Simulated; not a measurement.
# Cl2N2Cr2, HSE06: a self-consistent calculation at fixed positions

Program: an electronic-structure code (development build), plane waves with its own PAW datasets. The cell is a known structure type with other elements put in, then strained and with its atoms displaced. It was generated, and needn't be a real material.

## Input

Lengths are in Å, energies in eV and positions fractional. Keys for the starting density, mixing and convergence are left out.

```yaml
crystal:
  lattice:
    - [3.892612, 0.002978, 4.7e-05]
    - [0.002464, 3.225003, -0.000816]
    - [9.2e-05, -0.001955, 7.717826]
  atoms:
    - { symbol: Cl, position: [0.985399, 0.994612, 0.332667], spin: 0.0 }
    - { symbol: Cl, position: [0.504225, 0.50495, 0.671415], spin: 0.0 }
    - { symbol: "N", position: [0.003693, 0.001507, 0.944047], spin: 0.0 }
    - { symbol: "N", position: [0.501099, 0.499054, 0.051483], spin: 0.0 }
    - { symbol: Cr, position: [0.995213, 0.50346, 0.10656], spin: 3.0 }
    - { symbol: Cr, position: [0.494467, 0.983911, 0.901981], spin: 3.0 }
kpoints:
  mp_grid: { grid: [3, 3, 1], shift: [0, 0, 0] }
magnetization:
  spin_polarized: true
scf:
  occupations: { method: gaussian, width: 0.2925 }
hamiltonian:
  pseudopotentials: { kind: paw }
  xc: hse06
basis:
  ecutwfc: 420
```

## Result

The hybrid ran on the mesh above. Its free energy and density were then corrected to a 5×6×3 mesh, by adding the change that a PBE run showed between the two meshes.

- Free energy: -9684.4246 eV per cell, -1614.0708 eV per atom (its zero depends on the PAW datasets)
- Valence electrons: 52
- k-points at the start of the run: 5
- Spin: collinear
- Total spin moment of the cell: about 4.0 μB

Electrons near each atom are the smooth valence density's integral over a sphere (radii in Å: Cl 1.28, N 1.02, Cr 1.40). The spheres may overlap, only waves up to 11 Å⁻¹ are summed, and the values aren't ionic charges. The spin moments are the program's own, from other spheres that don't overlap.

| Atom | Electrons | Spin moment, μB |
|---|---|---|
| Cl 1 | 6.26 | -0.05 |
| Cl 2 | 6.24 | -0.07 |
| N 3 | 4.87 | -0.59 |
| N 4 | 4.91 | -0.56 |
| Cr 5 | 13.83 | 2.33 |
| Cr 6 | 13.99 | 2.19 |

Long-wave Fourier components of the smooth valence density, as its integral over the cell times exp(-iG·r), in electrons:

| h k l | d, Å | Re | Im |
|---|---|---|---|
| 0 0 1 | 7.718 | 23.4 | -0.35 |
| 1 0 0 | 3.893 | -0.01 | 0.43 |
| 0 0 2 | 3.859 | 7.29 | -0.03 |
| 1 0 1 | 3.476 | 0.23 | -17.1 |
| 1 0 -1 | 3.475 | -1.12 | 16.4 |
| 0 1 0 | 3.225 | -0.08 | 1.40 |
| 0 1 -1 | 2.976 | 0.53 | -6.30 |
| 0 1 1 | 2.975 | -0.29 | 7.83 |
| 1 0 2 | 2.740 | -0.42 | -8.00 |
| 1 0 -2 | 2.740 | -1.33 | 7.45 |
| 0 0 3 | 2.573 | 2.90 | 0.39 |
| 1 1 0 | 2.485 | -5.45 | -1.12 |
| 1 -1 0 | 2.482 | -5.47 | 0.19 |
| 0 1 -2 | 2.475 | 1.42 | -22.9 |

This state isn't known to be the ground state. A hybrid can settle in a wrong state on a partly filled d or f shell, so these values are doubtful.
